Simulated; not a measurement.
# NGeV3, PBE: a self-consistent calculation at fixed positions

Program: an electronic-structure code (development build), plane waves with its own PAW datasets. The cell is a known structure type with other elements put in, at an estimated volume. It was generated, and needn't be a real material.

## Input

Lengths are in Å, energies in eV and positions fractional. Keys for the starting density, mixing and convergence are left out.

```yaml
crystal:
  lattice:
    - [4.100393, 0.0, 0.0]
    - [0.0, 4.100393, 0.0]
    - [0.0, 0.0, 4.100393]
  atoms:
    - { symbol: "N", position: [0.5, 0.5, 0.5] }
    - { symbol: Ge, position: [0.0, 0.0, 0.0] }
    - { symbol: V, position: [0.0, 0.5, 0.5] }
    - { symbol: V, position: [0.5, 0.0, 0.5] }
    - { symbol: V, position: [0.5, 0.5, 0.0] }
kpoints:
  mp_grid: { grid: [5, 5, 5], shift: [0.0, 0.0, 0.0] }
magnetization:
  spin_polarized: false
scf:
  occupations: { method: methfessel_paxton, width: 0.0566 }
  lower_state_search: "off"
hamiltonian:
  pseudopotentials: { kind: paw }
  xc: pbe
basis:
  ecutwfc: 420
```

## Result

- Free energy: -13418.5647 eV per cell, -2683.7129 eV per atom (its zero depends on the PAW datasets)
- Energy extrapolated to zero smearing: -13418.5648 eV per cell
- Valence electrons: 58
- k-points at the start of the run: 10
- Spin: not polarised

Electrons near each atom are the smooth valence density's integral over a sphere (radii in Å: N 1.02, Ge 1.40, V 1.40). The spheres may overlap, only waves up to 11 Å⁻¹ are summed, and the values aren't ionic charges.

| Atom | Electrons |
|---|---|
| N 1 | 5.07 |
| Ge 2 | 12.93 |
| V 3 | 12.34 |
| V 4 | 12.34 |
| V 5 | 12.34 |

Long-wave Fourier components of the smooth valence density, as the integral over the cell of the density times exp(-iG·r), in electrons:

| h k l | d, Å | Re | Im |
|---|---|---|---|
| 0 0 1 | 4.100 | -2.85 | 0.00 |
| 0 1 0 | 4.100 | -2.85 | 0.00 |
| 1 0 0 | 4.100 | -2.85 | 0.00 |
| 0 1 1 | 2.899 | 4.61 | 0.00 |
| 0 1 -1 | 2.899 | 4.61 | 0.00 |
| 1 0 1 | 2.899 | 4.61 | 0.00 |
| 1 0 -1 | 2.899 | 4.61 | 0.00 |
| 1 1 0 | 2.899 | 4.61 | 0.00 |
| 1 -1 0 | 2.899 | 4.61 | 0.00 |
| 1 1 1 | 2.367 | 26.0 | 0.00 |
| 1 1 -1 | 2.367 | 26.0 | 0.00 |
| 1 -1 1 | 2.367 | 26.0 | 0.00 |
| 1 -1 -1 | 2.367 | 26.0 | 0.00 |
| 0 0 2 | 2.050 | 27.2 | 0.00 |

This state isn't known to be the ground state.
